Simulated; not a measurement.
# Ba2Cr2P2F2, HSE06: a self-consistent calculation at fixed positions

Program: an electronic-structure code (development build), plane waves with its own PAW datasets. The cell is a known structure type with other elements put in, at an estimated volume. It was generated, and needn't be a real material.

## Input

Lengths are in Å, energies in eV and positions fractional. Keys for the starting density, mixing and convergence are left out.

```yaml
crystal:
  lattice:
    - [4.16764694, 0.0, 0.0]
    - [0.0, 4.16764694, 0.0]
    - [0.0, 0.0, 9.48315652]
  atoms:
    - { symbol: Ba, position: [0.25, 0.25, 0.33177] }
    - { symbol: Ba, position: [0.75, 0.75, 0.66823] }
    - { symbol: Cr, position: [0.25, 0.75, 0.0] }
    - { symbol: Cr, position: [0.75, 0.25, 0.0] }
    - { symbol: P, position: [0.75, 0.75, 0.1491] }
    - { symbol: P, position: [0.25, 0.25, 0.8509] }
    - { symbol: F, position: [0.25, 0.75, 0.5] }
    - { symbol: F, position: [0.75, 0.25, 0.5] }
kpoints:
  mp_grid: { grid: [3, 3, 1], shift: [0, 0, 0] }
magnetization:
  spin_polarized: false
scf:
  occupations: { method: fermi_dirac }
hamiltonian:
  pseudopotentials: { kind: paw }
  xc: hse06
basis:
  ecutwfc: 420
```

## Result

The hybrid ran on the mesh above. Its free energy and density were then corrected to a 4×4×2 mesh, by adding the change that a PBE run showed between the two meshes.

- Free energy: -21796.3905 eV per cell, -2724.5488 eV per atom (its zero depends on the PAW datasets)
- Valence electrons: 72
- k-points at the start of the run: 3
- Spin: not polarised

Electrons near each atom are the smooth valence density's integral over a sphere (radii in Å: Ba 1.40, Cr 1.40, P 1.39, F 0.96). The spheres may overlap, only waves up to 11 Å⁻¹ are summed, and the values aren't ionic charges.

| Atom | Electrons |
|---|---|
| Ba 1 | 7.36 |
| Ba 2 | 7.36 |
| Cr 3 | 13.19 |
| Cr 4 | 13.19 |
| P 5 | 4.58 |
| P 6 | 4.58 |
| F 7 | 6.76 |
| F 8 | 6.76 |

Long-wave Fourier components of the smooth valence density, as its integral over the cell times exp(-iG·r), in electrons:

| h k l | d, Å | Re | Im |
|---|---|---|---|
| 0 0 1 | 9.483 | 9.75 | 0.00 |
| 0 0 2 | 4.742 | 27.8 | 0.00 |
| 0 1 1 | 3.815 | -4.17 | 0.00 |
| 0 1 -1 | 3.815 | 4.17 | 0.00 |
| 1 0 1 | 3.815 | -4.17 | 0.00 |
| 1 0 -1 | 3.815 | 4.17 | 0.00 |
| 0 0 3 | 3.161 | 11.4 | 0.00 |
| 0 1 2 | 3.130 | 10.1 | 0.00 |
| 0 1 -2 | 3.130 | -10.1 | 0.00 |
| 1 0 2 | 3.130 | 10.1 | 0.00 |
| 1 0 -2 | 3.130 | -10.1 | 0.00 |
| 1 1 0 | 2.947 | 19.3 | 0.00 |
| 1 -1 0 | 2.947 | -19.3 | 0.00 |
| 1 1 1 | 2.814 | 8.34 | 0.00 |

This state isn't known to be the ground state.
